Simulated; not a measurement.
# TlPb, a composed functional: a self-consistent calculation at fixed positions

Program: an electronic-structure code (development build), plane waves with its own PAW datasets. The cell is a known structure type with other elements put in, at an estimated volume, with no exact symmetry. It was generated, and needn't be a real material.

## Input

Lengths are in Å, energies in eV and positions fractional. Keys for the starting density, mixing and convergence are left out.

```yaml
crystal:
  lattice:
    - [3.88441407, 0.02677488, -0.01267922]
    - [0.02677488, 3.92919805, -0.0731736]
    - [-0.01267922, -0.0731736, 3.98846923]
  atoms:
    - { symbol: Tl, position: [0.518816, 0.526758, 0.51604] }
    - { symbol: Pb, position: [0.080618, 0.946556, 0.090388] }
kpoints:
  mp_grid: { grid: [5, 5, 5], shift: [0.0, 0.0, 0.5] }
magnetization:
  spin_polarized: false
scf:
  occupations: { method: fermi_dirac, width: 0.0895 }
  lower_state_search: "off"
hamiltonian:
  pseudopotentials: { kind: paw }
  xc: { exchange: { rpw86: 0.39, pbe: 0.61 }, correlation: pbe }
basis:
  ecutwfc: 420
```

## Result

- Free energy: -23415.2556 eV per cell, -11707.6278 eV per atom (its zero depends on the PAW datasets)
- Energy extrapolated to zero smearing: -23415.2430 eV per cell
- Valence electrons: 27
- k-points at the start of the run: 63
- Spin: not polarised

Electrons near each atom are the smooth valence density's integral over a sphere (radii in Å: Tl 1.40, Pb 1.40). The spheres may overlap, only waves up to 11 Å⁻¹ are summed, and the values aren't ionic charges.

| Atom | Electrons |
|---|---|
| Tl 1 | 11.29 |
| Pb 2 | 11.97 |

Long-wave Fourier components of the smooth valence density, as its integral over the cell times exp(-iG·r), in electrons:

| h k l | d, Å | Re | Im |
|---|---|---|---|
| 0 0 1 | 3.986 | -0.79 | -4.21 |
| 0 1 0 | 3.927 | 0.24 | 4.55 |
| 1 0 0 | 3.884 | -0.47 | -3.48 |
| 0 1 -1 | 2.851 | 10.8 | 5.09 |
| 1 0 -1 | 2.790 | 13.2 | 0.31 |
| 1 1 0 | 2.780 | 12.8 | -2.95 |
| 1 0 1 | 2.773 | 9.38 | -7.36 |
| 0 1 1 | 2.747 | 12.6 | -3.21 |
| 1 -1 0 | 2.743 | 10.7 | -4.71 |
| 1 1 -1 | 2.314 | 0.16 | 2.98 |
| 1 -1 1 | 2.283 | -3.92 | -4.96 |
| 1 1 1 | 2.249 | -0.51 | -1.71 |
| 1 -1 -1 | 2.237 | 0.35 | -2.08 |
| 0 0 2 | 1.993 | 5.47 | -4.59 |

This state isn't known to be the ground state.
